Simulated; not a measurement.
# Zn18Sc18, a composed functional: a self-consistent calculation at fixed positions

Program: an electronic-structure code (development build), plane waves with its own PAW datasets. The cell is a slab in vacuum. It was generated, and needn't be a real material.

## Input

Lengths are in Å, energies in eV and positions fractional. Keys for the starting density, mixing and convergence are left out.

```yaml
crystal:
  lattice:
    - [3.455375, 0.0, 0.0]
    - [-0.066145, 3.401051, 0.0]
    - [0.0, 0.0, 72.538878]
  atoms:
    - { symbol: Zn, position: [0.524787, 0.478133, 0.035977] }
    - { symbol: Zn, position: [0.528733, 0.455824, 0.083435] }
    - { symbol: Zn, position: [0.587826, 0.410312, 0.131204] }
    - { symbol: Zn, position: [0.644777, 0.372386, 0.179776] }
    - { symbol: Zn, position: [0.637326, 0.363432, 0.227533] }
    - { symbol: Zn, position: [0.682982, 0.33007, 0.274806] }
    - { symbol: Zn, position: [0.694723, 0.300189, 0.323431] }
    - { symbol: Zn, position: [0.721461, 0.282978, 0.370408] }
    - { symbol: Zn, position: [0.779067, 0.246066, 0.418441] }
    - { symbol: Zn, position: [0.818104, 0.221451, 0.465927] }
    - { symbol: Zn, position: [0.815733, 0.189228, 0.512343] }
    - { symbol: Zn, position: [0.844558, 0.167197, 0.561591] }
    - { symbol: Zn, position: [0.904069, 0.116559, 0.609622] }
    - { symbol: Zn, position: [0.902753, 0.096674, 0.658445] }
    - { symbol: Zn, position: [0.95033, 0.06391, 0.705171] }
    - { symbol: Zn, position: [0.96161, 0.057984, 0.753074] }
    - { symbol: Zn, position: [0.008012, 0.022018, 0.801646] }
    - { symbol: Zn, position: [0.036472, 0.982278, 0.849162] }
    - { symbol: Sc, position: [0.002242, 0.999386, 0.012077] }
    - { symbol: Sc, position: [0.037606, 0.975299, 0.060305] }
    - { symbol: Sc, position: [0.067048, 0.942622, 0.106818] }
    - { symbol: Sc, position: [0.092992, 0.92087, 0.155665] }
    - { symbol: Sc, position: [0.125783, 0.882175, 0.202929] }
    - { symbol: Sc, position: [0.140188, 0.871275, 0.252119] }
    - { symbol: Sc, position: [0.213755, 0.813888, 0.299142] }
    - { symbol: Sc, position: [0.222013, 0.806816, 0.346679] }
    - { symbol: Sc, position: [0.247779, 0.77127, 0.395154] }
    - { symbol: Sc, position: [0.267057, 0.750955, 0.441561] }
    - { symbol: Sc, position: [0.311454, 0.724796, 0.490648] }
    - { symbol: Sc, position: [0.339068, 0.670198, 0.538856] }
    - { symbol: Sc, position: [0.357001, 0.636677, 0.586868] }
    - { symbol: Sc, position: [0.400083, 0.600575, 0.633232] }
    - { symbol: Sc, position: [0.441937, 0.585193, 0.681237] }
    - { symbol: Sc, position: [0.455835, 0.543451, 0.729358] }
    - { symbol: Sc, position: [0.472699, 0.523199, 0.777948] }
    - { symbol: Sc, position: [0.519316, 0.477481, 0.825048] }
kpoints:
  mp_grid: { grid: [5, 5, 1], shift: [0.5, 0.0, 0.0] }
magnetization:
  spin_polarized: false
scf:
  occupations: { method: fermi_dirac, width: 0.0169 }
  lower_state_search: "off"
hamiltonian:
  pseudopotentials: { kind: paw }
  xc:
    exchange: { pbe: { weight: 1.0, kappa: 0.581, mu: 0.1956 } }
    correlation: lyp
basis:
  ecutwfc: 420
```

## Result

- Free energy: -97806.9976 eV per cell, -2716.8610 eV per atom (its zero depends on the PAW datasets)
- Energy extrapolated to zero smearing: -97806.9768 eV per cell
- Valence electrons: 414
- k-points at the start of the run: 13
- Spin: not polarised

Electrons near each atom are the smooth valence density's integral over a sphere (radii in Å: Zn 1.40, Sc 1.40). The spheres may overlap, only waves up to 11 Å⁻¹ are summed, and the values aren't ionic charges.

| Atom | Electrons |
|---|---|
| Zn 1 | 11.26 |
| Zn 2 | 11.31 |
| Zn 3 | 11.25 |
| Zn 4 | 11.30 |
| Zn 5 | 11.24 |
| Zn 6 | 11.30 |
| Zn 7 | 11.28 |
| Zn 8 | 11.26 |
| Zn 9 | 11.31 |
| Zn 10 | 11.25 |
| Zn 11 | 11.27 |
| Zn 12 | 11.27 |
| Zn 13 | 11.31 |
| Zn 14 | 11.27 |
| Zn 15 | 11.26 |
| Zn 16 | 11.26 |
| Zn 17 | 11.30 |
| Zn 18 | 11.00 |
| Sc 19 | 9.34 |
| Sc 20 | 9.42 |
| Sc 21 | 9.41 |
| Sc 22 | 9.41 |
| Sc 23 | 9.40 |
| Sc 24 | 9.42 |
| Sc 25 | 9.40 |
| Sc 26 | 9.41 |
| Sc 27 | 9.41 |
| Sc 28 | 9.41 |
| Sc 29 | 9.42 |
| Sc 30 | 9.39 |
| Sc 31 | 9.43 |
| Sc 32 | 9.39 |
| Sc 33 | 9.40 |
| Sc 34 | 9.39 |
| Sc 35 | 9.40 |
| Sc 36 | 9.42 |

Long-wave Fourier components of the smooth valence density, as its integral over the cell times exp(-iG·r), in electrons:

| h k l | d, Å | Re | Im |
|---|---|---|---|
| 0 0 1 | 72.539 | -58.8 | -27.3 |
| 0 0 2 | 36.269 | -37.8 | -44.2 |
| 0 0 3 | 24.180 | -12.7 | -47.9 |
| 0 0 4 | 18.135 | 5.35 | -37.2 |
| 0 0 5 | 14.508 | 13.8 | -22.2 |
| 0 0 6 | 12.090 | 10.5 | -6.34 |
| 0 0 7 | 10.363 | 1.48 | -0.10 |
| 0 0 8 | 9.067 | -7.55 | -0.99 |
| 0 0 9 | 8.060 | -10.1 | -8.43 |
| 0 0 10 | 7.254 | -3.83 | -12.2 |
| 0 0 11 | 6.594 | 0.01 | -12.1 |
| 0 0 12 | 6.045 | 8.01 | -12.1 |
| 0 0 13 | 5.580 | 1.77 | -5.47 |
| 0 0 14 | 5.181 | 1.48 | 1.07 |

This state isn't known to be the ground state.
